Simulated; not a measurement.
# Ni6MnCd8, PBE: a self-consistent calculation at fixed positions

Program: an electronic-structure code (development build), plane waves with its own PAW datasets. The cell is a known structure type with other elements put in, then strained and with its atoms displaced. It was generated, and needn't be a real material.

## Input

Lengths are in Å, energies in eV and positions fractional. Keys for the starting density, mixing and convergence are left out.

```yaml
crystal:
  lattice:
    - [-0.20908, 5.372605, 5.283609]
    - [5.196151, -0.059543, 5.134073]
    - [5.363065, 5.389982, -0.226457]
  atoms:
    - { symbol: Ni, position: [0.499516, 0.992081, 0.003369] }
    - { symbol: Ni, position: [0.530274, 0.957066, 0.479078] }
    - { symbol: Ni, position: [0.988159, 0.485009, 0.494495] }
    - { symbol: Ni, position: [0.978312, 0.47939, 0.015055] }
    - { symbol: Ni, position: [0.490318, 0.515535, 0.953672] }
    - { symbol: Ni, position: [0.002609, 0.02732, 0.534724] }
    - { symbol: Mn, position: [0.999752, 0.996906, 0.983852] }
    - { symbol: Cd, position: [0.264064, 0.199794, 0.259991] }
    - { symbol: Cd, position: [0.739959, 0.760931, 0.73548] }
    - { symbol: Cd, position: [0.761743, 0.241169, 0.259752] }
    - { symbol: Cd, position: [0.199844, 0.783978, 0.236426] }
    - { symbol: Cd, position: [0.252577, 0.746129, 0.768321] }
    - { symbol: Cd, position: [0.789192, 0.228532, 0.774986] }
    - { symbol: Cd, position: [0.220155, 0.181771, 0.784131] }
    - { symbol: Cd, position: [0.757924, 0.775342, 0.239145] }
kpoints:
  mp_grid: { grid: [3, 3, 3], shift: [0.5, 0.0, 0.0] }
magnetization:
  spin_polarized: false
scf:
  occupations: { method: fermi_dirac }
  lower_state_search: "off"
hamiltonian:
  pseudopotentials: { kind: paw }
  xc: pbe
basis:
  ecutwfc: 420
```

## Result

- Free energy: -104960.3902 eV per cell, -6997.3593 eV per atom (its zero depends on the PAW datasets)
- Energy extrapolated to zero smearing: -104960.1203 eV per cell
- Valence electrons: 283
- k-points at the start of the run: 14
- Spin: not polarised

Electrons near each atom are the smooth valence density's integral over a sphere (radii in Å: Ni 1.38, Mn 1.40, Cd 1.40). The spheres may overlap, only waves up to 11 Å⁻¹ are summed, and the values aren't ionic charges.

| Atom | Electrons |
|---|---|
| Ni 1 | 17.33 |
| Ni 2 | 17.53 |
| Ni 3 | 17.32 |
| Ni 4 | 17.26 |
| Ni 5 | 17.41 |
| Ni 6 | 17.49 |
| Mn 7 | 15.00 |
| Cd 8 | 18.83 |
| Cd 9 | 18.76 |
| Cd 10 | 18.72 |
| Cd 11 | 18.76 |
| Cd 12 | 18.92 |
| Cd 13 | 19.04 |
| Cd 14 | 18.94 |
| Cd 15 | 18.93 |

Long-wave Fourier components of the smooth valence density, as its integral over the cell times exp(-iG·r), in electrons:

| h k l | d, Å | Re | Im |
|---|---|---|---|
| 0 0 1 | 6.361 | 21.0 | 4.48 |
| 1 0 0 | 6.333 | 26.4 | 6.03 |
| 0 1 0 | 6.099 | 36.8 | 2.62 |
| 1 1 1 | 6.009 | 30.5 | 16.7 |
| 1 0 1 | 5.410 | -15.2 | -7.05 |
| 0 1 1 | 5.374 | -16.9 | -3.30 |
| 1 1 0 | 5.312 | -15.1 | -23.2 |
| 1 0 -1 | 3.918 | -17.9 | -7.39 |
| 1 -1 0 | 3.829 | -15.5 | 6.63 |
| 0 1 -1 | 3.819 | -13.3 | 2.10 |
| 1 1 2 | 3.797 | -20.3 | 5.51 |
| 2 1 1 | 3.763 | -9.76 | -3.52 |
| 1 2 1 | 3.652 | -13.3 | 12.9 |
| 1 -1 -1 | 3.307 | 21.1 | -18.1 |

This state isn't known to be the ground state.
